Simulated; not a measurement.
# F4Pb8, r2SCAN: a self-consistent calculation at fixed positions

Program: an electronic-structure code (development build), plane waves with its own PAW datasets. The cell is a slab in vacuum. It was generated, and needn't be a real material.

## Input

Lengths are in Å, energies in eV and positions fractional. Keys for the starting density, mixing and convergence are left out.

```yaml
crystal:
  lattice:
    - [5.510961, 0.0, 0.0]
    - [-2.700342, -5.045928, 0.0]
    - [0.0, 0.0, 22.412724]
  atoms:
    - { symbol: F, position: [0.814125, 0.008161, 0.150922] }
    - { symbol: F, position: [0.245207, 0.924723, 0.385123] }
    - { symbol: F, position: [0.421061, 0.000598, 0.145187] }
    - { symbol: F, position: [0.699273, 0.911702, 0.379082] }
    - { symbol: Pb, position: [0.068237, 0.817571, 0.04691] }
    - { symbol: Pb, position: [0.530024, 0.794816, 0.268452] }
    - { symbol: Pb, position: [0.85058, 0.52383, 0.190922] }
    - { symbol: Pb, position: [0.228884, 0.425962, 0.416987] }
    - { symbol: Pb, position: [0.736384, 0.179363, 0.037946] }
    - { symbol: Pb, position: [0.183759, 0.153586, 0.275345] }
    - { symbol: Pb, position: [0.317718, 0.48428, 0.111531] }
    - { symbol: Pb, position: [0.859856, 0.456274, 0.342731] }
kpoints:
  mp_grid: { grid: [4, 4, 1], shift: [0.5, 0.5, 0.0] }
magnetization:
  spin_polarized: false
scf:
  occupations: { method: fermi_dirac, width: 0.0743 }
  lower_state_search: "off"
hamiltonian:
  pseudopotentials: { kind: paw }
  xc: r2scan
basis:
  ecutwfc: 500
```

## Result

- Free energy: -98602.5684 eV per cell, -8216.8807 eV per atom (its zero depends on the PAW datasets)
- Energy extrapolated to zero smearing: -98602.5243 eV per cell
- Valence electrons: 140
- k-points at the start of the run: 8
- Spin: not polarised

Electrons near each atom are the smooth valence density's integral over a sphere (radii in Å: F 0.96, Pb 1.40). The spheres may overlap, only waves up to 11 Å⁻¹ are summed, and the values aren't ionic charges.

| Atom | Electrons |
|---|---|
| F 1 | 6.65 |
| F 2 | 6.63 |
| F 3 | 6.65 |
| F 4 | 6.64 |
| Pb 5 | 11.93 |
| Pb 6 | 11.88 |
| Pb 7 | 11.88 |
| Pb 8 | 11.86 |
| Pb 9 | 11.89 |
| Pb 10 | 11.92 |
| Pb 11 | 11.88 |
| Pb 12 | 11.97 |

Long-wave Fourier components of the smooth valence density, as its integral over the cell times exp(-iG·r), in electrons:

| h k l | d, Å | Re | Im |
|---|---|---|---|
| 0 0 1 | 22.413 | 16.8 | -95.4 |
| 0 0 2 | 11.206 | -11.5 | -4.14 |
| 0 0 3 | 7.471 | 17.4 | -30.4 |
| 0 0 4 | 5.603 | -17.0 | -12.8 |
| 0 1 0 | 5.046 | 1.23 | 0.46 |
| 0 1 1 | 4.923 | 10.7 | 1.40 |
| 0 1 -1 | 4.923 | 6.54 | 0.06 |
| 1 0 0 | 4.859 | 7.64 | -2.42 |
| 1 -1 0 | 4.814 | -10.0 | 8.72 |
| 1 0 1 | 4.749 | 1.57 | 7.41 |
| 1 0 -1 | 4.749 | 2.86 | 11.6 |
| 1 -1 1 | 4.707 | -1.96 | -4.32 |
| 1 -1 -1 | 4.707 | -14.4 | -10.7 |
| 0 1 2 | 4.601 | 2.94 | -6.87 |

This state isn't known to be the ground state.
